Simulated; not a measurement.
# TlCl, a composed functional: a self-consistent calculation at fixed positions

Program: an electronic-structure code (development build), plane waves with its own PAW datasets. The cell matches entry 1011364 of the Crystallography Open Database, at 0.986 times its volume per atom.

## Input

Lengths are in Å, energies in eV and positions fractional. Keys for the starting density, mixing and convergence are left out.

```yaml
crystal:
  lattice:
    - [3.811712, 0.0, 0.0]
    - [0.0, 3.811712, 0.0]
    - [0.0, 0.0, 3.811712]
  atoms:
    - { symbol: Tl, position: [0.0, 0.0, 0.0] }
    - { symbol: Cl, position: [0.5, 0.5, 0.5] }
kpoints:
  mp_grid: { grid: [3, 3, 3], shift: [0, 0, 0] }
magnetization:
  spin_polarized: false
scf:
  occupations: { method: fermi_dirac, width: 0.0637 }
hamiltonian:
  pseudopotentials: { kind: paw }
  xc:
    exchange: hjs_pbesol
    correlation: pbesol
    exx: { coeff: 0.24, omega: 0.155 }
basis:
  ecutwfc: 420
```

## Result

The hybrid ran on the mesh above. Its free energy and density were then corrected to a 5×5×5 mesh, by adding the change that a PBEsol run showed between the two meshes.

- Free energy: -12404.3157 eV per cell, -6202.1578 eV per atom (its zero depends on the PAW datasets)
- Valence electrons: 20
- k-points at the start of the run: 4
- Spin: not polarised

Electrons near each atom are the smooth valence density's integral over a sphere (radii in Å: Tl 1.40, Cl 1.28). The spheres may overlap, only waves up to 11 Å⁻¹ are summed, and the values aren't ionic charges.

| Atom | Electrons |
|---|---|
| Tl 1 | 11.11 |
| Cl 2 | 6.17 |

Long-wave Fourier components of the smooth valence density, as its integral over the cell times exp(-iG·r), in electrons:

| h k l | d, Å | Re | Im |
|---|---|---|---|
| 0 0 1 | 3.812 | 3.86 | 0.00 |
| 0 1 0 | 3.812 | 3.86 | 0.00 |
| 1 0 0 | 3.812 | 3.86 | 0.00 |
| 0 1 1 | 2.695 | 9.10 | 0.00 |
| 0 1 -1 | 2.695 | 9.10 | 0.00 |
| 1 0 1 | 2.695 | 9.10 | 0.00 |
| 1 0 -1 | 2.695 | 9.10 | 0.00 |
| 1 1 0 | 2.695 | 9.10 | 0.00 |
| 1 -1 0 | 2.695 | 9.10 | 0.00 |
| 1 1 1 | 2.201 | 2.80 | 0.00 |
| 1 1 -1 | 2.201 | 2.80 | 0.00 |
| 1 -1 1 | 2.201 | 2.80 | 0.00 |
| 1 -1 -1 | 2.201 | 2.80 | 0.00 |
| 0 0 2 | 1.906 | 4.61 | 0.00 |

This state isn't known to be the ground state.
